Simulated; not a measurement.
# La2I2O2, a composed functional: a self-consistent calculation at fixed positions

Program: an electronic-structure code (development build), plane waves with its own PAW datasets. The cell is a known structure type with other elements put in, at an estimated volume. It was generated, and needn't be a real material.

## Input

Lengths are in Å, energies in eV and positions fractional. Keys for the starting density, mixing and convergence are left out.

```yaml
crystal:
  lattice:
    - [4.046529, 0.0, 0.0]
    - [0.0, 4.046529, 0.0]
    - [0.0, 0.0, 9.636789]
  atoms:
    - { symbol: La, position: [0.75, 0.75, 0.38386] }
    - { symbol: La, position: [0.25, 0.25, 0.61614] }
    - { symbol: I, position: [0.25, 0.25, 0.17918] }
    - { symbol: I, position: [0.75, 0.75, 0.82082] }
    - { symbol: O, position: [0.75, 0.25, 0.5] }
    - { symbol: O, position: [0.25, 0.75, 0.5] }
kpoints:
  mp_grid: { grid: [5, 5, 2], shift: [0.0, 0.0, 0.0] }
magnetization:
  spin_polarized: false
scf:
  occupations: { method: fermi_dirac }
  lower_state_search: "off"
hamiltonian:
  pseudopotentials: { kind: paw }
  xc: { exchange: { slater: 0.84, rpbe: 0.16 }, correlation: pbe }
basis:
  ecutwfc: 420
```

## Result

- Free energy: -27878.4726 eV per cell, -4646.4121 eV per atom (its zero depends on the PAW datasets)
- Energy extrapolated to zero smearing: -27878.4726 eV per cell
- Valence electrons: 68
- k-points at the start of the run: 12
- Spin: not polarised

Electrons near each atom are the smooth valence density's integral over a sphere (radii in Å: La 1.40, I 1.40, O 0.95). The spheres may overlap, only waves up to 11 Å⁻¹ are summed, and the values aren't ionic charges.

| Atom | Electrons |
|---|---|
| La 1 | 8.36 |
| La 2 | 8.36 |
| I 3 | 15.08 |
| I 4 | 15.08 |
| O 5 | 5.70 |
| O 6 | 5.70 |

Long-wave Fourier components of the smooth valence density, as its integral over the cell times exp(-iG·r), in electrons:

| h k l | d, Å | Re | Im |
|---|---|---|---|
| 0 0 1 | 9.637 | -12.4 | 0.00 |
| 0 0 2 | 4.818 | -4.62 | 0.00 |
| 0 1 1 | 3.731 | -14.3 | 0.00 |
| 0 1 -1 | 3.731 | 14.3 | 0.00 |
| 1 0 1 | 3.731 | -14.3 | 0.00 |
| 1 0 -1 | 3.731 | 14.3 | 0.00 |
| 0 0 3 | 3.212 | -24.9 | 0.00 |
| 0 1 2 | 3.099 | -24.6 | 0.00 |
| 0 1 -2 | 3.099 | 24.6 | 0.00 |
| 1 0 2 | 3.099 | -24.6 | 0.00 |
| 1 0 -2 | 3.099 | 24.6 | 0.00 |
| 1 1 0 | 2.861 | -18.0 | 0.00 |
| 1 -1 0 | 2.861 | 18.0 | 0.00 |
| 1 1 1 | 2.743 | -11.3 | 0.00 |

This state isn't known to be the ground state.
